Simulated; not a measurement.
# K2Sb2Sn2O7, r2SCAN: a self-consistent calculation at fixed positions

Program: an electronic-structure code (development build), plane waves with its own PAW datasets. The cell is a known structure type with other elements put in, at an estimated volume. It was generated, and needn't be a real material.

## Input

Lengths are in Å, energies in eV and positions fractional. Keys for the starting density, mixing and convergence are left out.

```yaml
crystal:
  lattice:
    - [5.753565, 0.0, 0.0]
    - [-2.876783, 4.982735, 0.0]
    - [0.0, 0.0, 8.217919]
  atoms:
    - { symbol: K, position: [0.33333, 0.66667, 0.58969] }
    - { symbol: K, position: [0.66667, 0.33333, 0.41031] }
    - { symbol: Sb, position: [0.33333, 0.66667, 0.15516] }
    - { symbol: Sb, position: [0.66667, 0.33333, 0.84484] }
    - { symbol: Sn, position: [0.0, 0.0, 0.21158] }
    - { symbol: Sn, position: [0.0, 0.0, 0.78842] }
    - { symbol: O, position: [0.16874, 0.83126, 0.2895] }
    - { symbol: O, position: [0.16874, 0.33748, 0.2895] }
    - { symbol: O, position: [0.66252, 0.83126, 0.2895] }
    - { symbol: O, position: [0.83126, 0.16874, 0.7105] }
    - { symbol: O, position: [0.33748, 0.16874, 0.7105] }
    - { symbol: O, position: [0.83126, 0.66252, 0.7105] }
    - { symbol: O, position: [0.0, 0.0, 0.0] }
kpoints:
  mp_grid: { grid: [4, 4, 3], shift: [0.0, 0.0, 0.0] }
magnetization:
  spin_polarized: false
scf:
  occupations: { method: fermi_dirac, width: 0.0948 }
  lower_state_search: "off"
hamiltonian:
  pseudopotentials: { kind: paw }
  xc: r2scan
basis:
  ecutwfc: 500
```

## Result

- Free energy: -32136.1263 eV per cell, -2472.0097 eV per atom (its zero depends on the PAW datasets)
- Energy extrapolated to zero smearing: -32136.0841 eV per cell
- Valence electrons: 118
- k-points at the start of the run: 9
- Spin: not polarised

Electrons near each atom are the smooth valence density's integral over a sphere (radii in Å: K 1.40, Sb 1.40, Sn 1.40, O 0.95). The spheres may overlap, only waves up to 11 Å⁻¹ are summed, and the values aren't ionic charges.

| Atom | Electrons |
|---|---|
| K 1 | 7.82 |
| K 2 | 7.82 |
| Sb 3 | 13.45 |
| Sb 4 | 13.45 |
| Sn 5 | 14.26 |
| Sn 6 | 14.26 |
| O 7 | 5.89 |
| O 8 | 5.89 |
| O 9 | 5.89 |
| O 10 | 5.89 |
| O 11 | 5.89 |
| O 12 | 5.89 |
| O 13 | 6.10 |

Long-wave Fourier components of the smooth valence density, as its integral over the cell times exp(-iG·r), in electrons:

| h k l | d, Å | Re | Im |
|---|---|---|---|
| 0 0 1 | 8.218 | 5.05 | 0.00 |
| 0 1 0 | 4.983 | 13.6 | 0.00 |
| 1 0 0 | 4.983 | 13.6 | 0.00 |
| 1 -1 0 | 4.983 | 13.6 | 0.00 |
| 0 1 1 | 4.261 | 27.1 | 0.00 |
| 0 1 -1 | 4.261 | -10.8 | 0.00 |
| 1 0 1 | 4.261 | -10.8 | 0.00 |
| 1 0 -1 | 4.261 | 27.1 | 0.00 |
| 1 -1 1 | 4.261 | 27.1 | 0.00 |
| 1 -1 -1 | 4.261 | -10.8 | 0.00 |
| 0 0 2 | 4.109 | -42.0 | 0.00 |
| 0 1 2 | 3.170 | 6.11 | 0.00 |
| 0 1 -2 | 3.170 | -32.1 | 0.00 |
| 1 0 2 | 3.170 | -32.1 | 0.00 |

This state isn't known to be the ground state.
